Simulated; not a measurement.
# Tl, r2SCAN: a self-consistent calculation at fixed positions

Program: an electronic-structure code (development build), plane waves with its own PAW datasets. The system is an isolated atom, molecule or cluster in a periodic box.

## Input

Lengths are in Å, energies in eV and positions fractional. Keys for the starting density, mixing and convergence are left out.

```yaml
crystal:
  lattice:
    - [11.639599, 0.0, 0.0]
    - [0.0, 11.400276, 0.0]
    - [0.0, 0.0, 10.87745]
  atoms:
    - { symbol: Tl, position: [0.193308, 0.603744, 0.139473] }
kpoints:
  mp_grid: { grid: [1, 1, 1], shift: [0.0, 0.0, 0.0] }
magnetization:
  spin_polarized: false
scf:
  occupations: { method: fermi_dirac, width: 0.0683 }
  lower_state_search: "off"
hamiltonian:
  pseudopotentials: { kind: paw }
  xc: r2scan
basis:
  ecutwfc: 500
```

## Result

- Free energy: -11456.1672 eV per cell, -11456.1672 eV per atom (its zero depends on the PAW datasets)
- Energy extrapolated to zero smearing: -11456.0749 eV per cell
- Valence electrons: 13
- k-points at the start of the run: 1
- Spin: not polarised

Electrons near each atom are the smooth valence density's integral over a sphere (radii in Å: Tl 1.40). The spheres may overlap, only waves up to 11 Å⁻¹ are summed, and the values aren't ionic charges.

| Atom | Electrons |
|---|---|
| Tl 1 | 11.14 |

Long-wave Fourier components of the smooth valence density, as its integral over the cell times exp(-iG·r), in electrons:

| h k l | d, Å | Re | Im |
|---|---|---|---|
| 1 0 0 | 11.640 | 4.30 | -11.6 |
| 0 1 0 | 11.400 | -9.78 | 7.46 |
| 0 0 1 | 10.877 | 7.82 | -9.39 |
| 1 1 0 | 8.145 | 3.41 | 11.2 |
| 1 -1 0 | 8.145 | -9.90 | 6.24 |
| 1 0 1 | 7.947 | -5.78 | -10.1 |
| 1 0 -1 | 7.947 | 11.0 | -3.86 |
| 0 1 1 | 7.870 | -0.49 | 11.6 |
| 0 1 -1 | 7.870 | -11.3 | -2.58 |
| 1 1 1 | 6.519 | 10.2 | 4.30 |
| 1 1 -1 | 6.519 | -6.08 | 9.25 |
| 1 -1 1 | 6.519 | -1.45 | 11.0 |
| 1 -1 -1 | 6.519 | -10.5 | -3.41 |
| 2 0 0 | 5.820 | -8.08 | -6.98 |

This state isn't known to be the ground state.
